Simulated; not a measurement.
# O6Ag4, a composed functional: a self-consistent calculation at fixed positions

Program: an electronic-structure code (development build), plane waves with its own PAW datasets. The cell matches entry 7109247 of the Crystallography Open Database, at 0.998 times its volume per atom.

## Input

Lengths are in Å, energies in eV and positions fractional. Keys for the starting density, mixing and convergence are left out.

```yaml
crystal:
  lattice:
    - [4.90094172, 0.0, 0.0]
    - [0.0, 4.90094172, 0.0]
    - [0.0, 0.0, 4.90094172]
  atoms:
    - { symbol: O, position: [0.5, 0.0, 0.0] }
    - { symbol: O, position: [0.5, 0.0, 0.5] }
    - { symbol: O, position: [0.0, 0.5, 0.0] }
    - { symbol: O, position: [0.5, 0.5, 0.0] }
    - { symbol: O, position: [0.0, 0.5, 0.5] }
    - { symbol: O, position: [0.0, 0.0, 0.5] }
    - { symbol: Ag, position: [0.25, 0.25, 0.25] }
    - { symbol: Ag, position: [0.25, 0.75, 0.75] }
    - { symbol: Ag, position: [0.75, 0.75, 0.25] }
    - { symbol: Ag, position: [0.75, 0.25, 0.75] }
kpoints:
  mp_grid: { grid: [4, 4, 4], shift: [0.0, 0.0, 0.0] }
magnetization:
  spin_polarized: false
scf:
  occupations: { method: fermi_dirac }
  lower_state_search: "off"
hamiltonian:
  pseudopotentials: { kind: paw }
  xc:
    exchange: { pbe: { weight: 1.0, kappa: 1.014, mu: 0.2456 } }
    correlation: pbe
basis:
  ecutwfc: 420
```

## Result

- Free energy: -33861.8502 eV per cell, -3386.1850 eV per atom (its zero depends on the PAW datasets)
- Energy extrapolated to zero smearing: -33861.7189 eV per cell
- Valence electrons: 112
- k-points at the start of the run: 10
- Spin: not polarised

Electrons near each atom are the smooth valence density's integral over a sphere (radii in Å: O 0.95, Ag 1.40). The spheres may overlap, only waves up to 11 Å⁻¹ are summed, and the values aren't ionic charges.

| Atom | Electrons |
|---|---|
| O 1 | 5.58 |
| O 2 | 5.58 |
| O 3 | 5.58 |
| O 4 | 5.58 |
| O 5 | 5.58 |
| O 6 | 5.58 |
| Ag 7 | 18.34 |
| Ag 8 | 18.34 |
| Ag 9 | 18.34 |
| Ag 10 | 18.34 |

Long-wave Fourier components of the smooth valence density, as its integral over the cell times exp(-iG·r), in electrons:

| h k l | d, Å | Re | Im |
|---|---|---|---|
| 0 1 1 | 3.466 | -9.57 | 0.00 |
| 0 1 -1 | 3.466 | -9.57 | 0.00 |
| 1 0 1 | 3.466 | -9.57 | 0.00 |
| 1 0 -1 | 3.466 | -9.57 | 0.00 |
| 1 1 0 | 3.466 | -9.57 | 0.00 |
| 1 -1 0 | 3.466 | -9.57 | 0.00 |
| 1 1 1 | 2.830 | 0.00 | 48.0 |
| 1 1 -1 | 2.830 | 0.00 | -48.0 |
| 1 -1 1 | 2.830 | 0.00 | -48.0 |
| 1 -1 -1 | 2.830 | 0.00 | 48.0 |
| 0 0 2 | 2.450 | -19.8 | 0.00 |
| 0 2 0 | 2.450 | -19.8 | 0.00 |
| 2 0 0 | 2.450 | -19.8 | 0.00 |
| 1 1 2 | 2.001 | -6.03 | 0.00 |

This state isn't known to be the ground state.
